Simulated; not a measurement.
# Ga2SrMg3Ce3, a composed functional: a self-consistent calculation at fixed positions

Program: an electronic-structure code (development build), plane waves with its own PAW datasets. The cell is a crystal's, with a point defect. It was generated, and needn't be a real material.

## Input

Lengths are in Å, energies in eV and positions fractional. Keys for the starting density, mixing and convergence are left out.

```yaml
crystal:
  lattice:
    - [3.795065, 6.663868, -0.015396]
    - [-3.694745, 6.605948, -0.017309]
    - [0.001156, -0.011409, 4.505221]
  atoms:
    - { symbol: Ga, position: [0.000113, 0.997969, 0.003204] }
    - { symbol: Sr, position: [0.333369, 0.331563, 0.516819] }
    - { symbol: Ga, position: [0.659868, 0.689266, 0.491058] }
    - { symbol: Mg, position: [0.756514, 0.236998, 0.470276] }
    - { symbol: Mg, position: [0.243285, 0.997665, 0.523694] }
    - { symbol: Mg, position: [0.989445, 0.751786, 0.511067] }
    - { symbol: Ce, position: [0.427608, 0.558022, 0.011232] }
    - { symbol: Ce, position: [0.576713, 0.008146, 0.024713] }
    - { symbol: Ce, position: [0.006559, 0.413459, 0.994965] }
kpoints:
  mp_grid: { grid: [3, 3, 4], shift: [0.5, 0.5, 0.0] }
magnetization:
  spin_polarized: false
scf:
  occupations: { method: methfessel_paxton, width: 0.0734 }
  lower_state_search: "off"
hamiltonian:
  pseudopotentials: { kind: paw }
  xc:
    exchange: { pbe: { weight: 1.0, kappa: 0.933, mu: 0.2199 } }
    correlation: lda
basis:
  ecutwfc: 420
```

## Result

- Free energy: -36970.4607 eV per cell, -4107.8290 eV per atom (its zero depends on the PAW datasets)
- Energy extrapolated to zero smearing: -36970.4610 eV per cell
- Valence electrons: 102
- k-points at the start of the run: 19
- Spin: not polarised

Electrons near each atom are the smooth valence density's integral over a sphere (radii in Å: Ga 1.40, Sr 1.40, Mg 1.40, Ce 1.40). The spheres may overlap, only waves up to 11 Å⁻¹ are summed, and the values aren't ionic charges.

| Atom | Electrons |
|---|---|
| Ga 1 | 12.03 |
| Sr 2 | 8.49 |
| Ga 3 | 12.08 |
| Mg 4 | 9.03 |
| Mg 5 | 9.00 |
| Mg 6 | 9.02 |
| Ce 7 | 9.42 |
| Ce 8 | 9.46 |
| Ce 9 | 9.42 |

Long-wave Fourier components of the smooth valence density, as its integral over the cell times exp(-iG·r), in electrons:

| h k l | d, Å | Re | Im |
|---|---|---|---|
| 1 1 0 | 6.634 | 2.69 | -0.88 |
| 1 0 0 | 6.565 | 3.65 | 3.32 |
| 0 1 0 | 6.480 | 5.78 | 2.12 |
| 0 0 1 | 4.505 | -8.83 | -1.35 |
| 2 1 0 | 3.834 | 9.93 | 2.84 |
| 1 2 0 | 3.783 | 11.6 | -7.37 |
| 1 -1 0 | 3.745 | 12.6 | -2.33 |
| 1 1 -1 | 3.736 | 6.50 | 5.16 |
| 1 1 1 | 3.718 | 7.14 | 2.37 |
| 1 0 -1 | 3.718 | 1.44 | -6.06 |
| 1 0 1 | 3.711 | 9.19 | -2.43 |
| 0 1 -1 | 3.704 | 4.15 | -5.92 |
| 0 1 1 | 3.694 | 2.67 | -5.85 |
| 2 2 0 | 3.317 | 7.34 | 4.75 |

This state isn't known to be the ground state.
